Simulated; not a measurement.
# Sb4O8, a composed functional: a self-consistent calculation at fixed positions

Program: an electronic-structure code (development build), plane waves with its own PAW datasets. The cell is a slab in vacuum. It was generated, and needn't be a real material.

## Input

Lengths are in Å, energies in eV and positions fractional. Keys for the starting density, mixing and convergence are left out.

```yaml
crystal:
  lattice:
    - [4.861297, 0.0, 0.0]
    - [-2.333106, 9.064558, 0.0]
    - [0.0, 0.0, 13.044024]
  atoms:
    - { symbol: Sb, position: [0.592663, 0.616734, 0.093343] }
    - { symbol: Sb, position: [0.168889, 0.875195, 0.204334] }
    - { symbol: Sb, position: [0.401417, 0.228334, 0.145057] }
    - { symbol: Sb, position: [0.716308, 0.02338, 0.026883] }
    - { symbol: O, position: [0.445534, 0.745979, 0.212663] }
    - { symbol: O, position: [0.953547, 0.797082, 0.098898] }
    - { symbol: O, position: [0.964976, 0.032066, 0.218965] }
    - { symbol: O, position: [0.224835, 0.475292, 0.056558] }
    - { symbol: O, position: [0.67666, 0.491261, 0.170629] }
    - { symbol: O, position: [0.409603, 0.002107, 0.137396] }
    - { symbol: O, position: [0.702549, 0.262519, 0.241847] }
    - { symbol: O, position: [0.716931, 0.284445, 0.030335] }
kpoints:
  mp_grid: { grid: [4, 2, 1], shift: [0.5, 0.5, 0.0] }
magnetization:
  spin_polarized: false
scf:
  occupations: { method: gaussian, width: 0.0808 }
  lower_state_search: "off"
hamiltonian:
  pseudopotentials: { kind: paw }
  xc: { exchange: r2scan, correlation: pbe }
basis:
  ecutwfc: 500
```

## Result

- Free energy: -30523.8247 eV per cell, -2543.6521 eV per atom (its zero depends on the PAW datasets)
- Energy extrapolated to zero smearing: -30523.8228 eV per cell
- Valence electrons: 108
- k-points at the start of the run: 4
- Spin: not polarised

Electrons near each atom are the smooth valence density's integral over a sphere (radii in Å: Sb 1.40, O 0.95). The spheres may overlap, only waves up to 11 Å⁻¹ are summed, and the values aren't ionic charges.

| Atom | Electrons |
|---|---|
| Sb 1 | 13.89 |
| Sb 2 | 14.53 |
| Sb 3 | 13.17 |
| Sb 4 | 12.76 |
| O 5 | 5.62 |
| O 6 | 5.87 |
| O 7 | 5.54 |
| O 8 | 5.46 |
| O 9 | 5.85 |
| O 10 | 6.06 |
| O 11 | 5.53 |
| O 12 | 5.46 |

Long-wave Fourier components of the smooth valence density, as its integral over the cell times exp(-iG·r), in electrons:

| h k l | d, Å | Re | Im |
|---|---|---|---|
| 0 0 1 | 13.044 | 64.7 | -69.6 |
| 0 1 0 | 9.065 | 14.4 | 0.40 |
| 0 1 1 | 7.444 | 8.45 | -11.4 |
| 0 1 -1 | 7.444 | 1.78 | 8.88 |
| 0 0 2 | 6.522 | -5.54 | -62.5 |
| 0 1 2 | 5.294 | -3.15 | -7.24 |
| 0 1 -2 | 5.294 | -10.5 | -2.70 |
| 1 0 0 | 4.708 | -19.0 | 8.94 |
| 1 -1 0 | 4.683 | 3.27 | -12.3 |
| 0 2 0 | 4.532 | 1.87 | -0.34 |
| 1 0 1 | 4.428 | -16.8 | 22.0 |
| 1 0 -1 | 4.428 | -11.9 | -0.31 |
| 1 -1 1 | 4.407 | -14.1 | -4.94 |
| 1 -1 -1 | 4.407 | 21.3 | 3.22 |

This state isn't known to be the ground state.
